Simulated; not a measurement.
# AuEu3O6, a composed functional: a self-consistent calculation at fixed positions

Program: an electronic-structure code (development build), plane waves with its own PAW datasets. The cell is strained, with displaced atoms. It was generated, and needn't be a real material.

## Input

Lengths are in Å, energies in eV and positions fractional. Keys for the starting density, mixing and convergence are left out.

```yaml
crystal:
  lattice:
    - [3.755451, 0.102372, -0.082969]
    - [0.064887, 5.624783, -0.060741]
    - [-1.765133, -0.249576, 7.007426]
  atoms:
    - { symbol: Au, position: [0.003217, 0.980904, 0.976809] }
    - { symbol: Eu, position: [0.401748, 0.464661, 0.240174] }
    - { symbol: Eu, position: [0.636988, 0.514666, 0.751393] }
    - { symbol: O, position: [0.139814, 0.306952, 0.887718] }
    - { symbol: O, position: [0.788752, 0.712531, 0.089298] }
    - { symbol: O, position: [0.475828, 0.780359, 0.462005] }
    - { symbol: O, position: [0.528928, 0.257907, 0.512576] }
    - { symbol: O, position: [0.104032, 0.795097, 0.79396] }
    - { symbol: O, position: [0.849914, 0.224628, 0.187775] }
    - { symbol: Eu, position: [0.992161, 0.98114, 0.507766] }
kpoints:
  mp_grid: { grid: [5, 3, 3], shift: [0.5, 0.5, 0.0] }
magnetization:
  spin_polarized: false
scf:
  occupations: { method: fermi_dirac, width: 0.1019 }
  lower_state_search: "off"
hamiltonian:
  pseudopotentials: { kind: paw }
  xc:
    exchange: { pbe: { weight: 1.0, kappa: 0.797, mu: 0.2097 } }
    correlation: { pbe: { weight: 1.0, beta: 0.074 } }
basis:
  ecutwfc: 420
```

## Result

- Free energy: -42769.1538 eV per cell, -4276.9154 eV per atom (its zero depends on the PAW datasets)
- Energy extrapolated to zero smearing: -42768.0011 eV per cell
- Valence electrons: 106
- k-points at the start of the run: 23
- Spin: not polarised

Electrons near each atom are the smooth valence density's integral over a sphere (radii in Å: Au 1.40, Eu 1.40, O 0.95). The spheres may overlap, only waves up to 11 Å⁻¹ are summed, and the values aren't ionic charges.

| Atom | Electrons |
|---|---|
| Au 1 | 18.42 |
| Eu 2 | 14.80 |
| Eu 3 | 14.88 |
| O 4 | 5.62 |
| O 5 | 5.58 |
| O 6 | 5.69 |
| O 7 | 5.69 |
| O 8 | 5.86 |
| O 9 | 5.61 |
| Eu 10 | 14.87 |

Long-wave Fourier components of the smooth valence density, as its integral over the cell times exp(-iG·r), in electrons:

| h k l | d, Å | Re | Im |
|---|---|---|---|
| 0 0 1 | 6.964 | 4.84 | 3.15 |
| 0 1 0 | 5.617 | 2.48 | 1.72 |
| 0 1 -1 | 4.457 | 5.14 | -1.97 |
| 0 1 1 | 4.291 | -7.53 | 2.55 |
| 1 0 -1 | 3.630 | 20.3 | -6.97 |
| 1 0 0 | 3.621 | 9.25 | 4.49 |
| 0 0 2 | 3.482 | 6.12 | 2.51 |
| 1 1 -1 | 3.117 | -13.4 | -2.13 |
| 1 1 0 | 3.082 | 33.5 | 1.14 |
| 0 1 -2 | 3.012 | 38.4 | 0.52 |
| 1 -1 0 | 3.006 | 36.0 | -4.63 |
| 1 -1 -1 | 2.985 | -7.61 | -0.41 |
| 1 0 -2 | 2.927 | 10.7 | -3.89 |
| 1 0 1 | 2.912 | 12.4 | 7.10 |

This state isn't known to be the ground state.
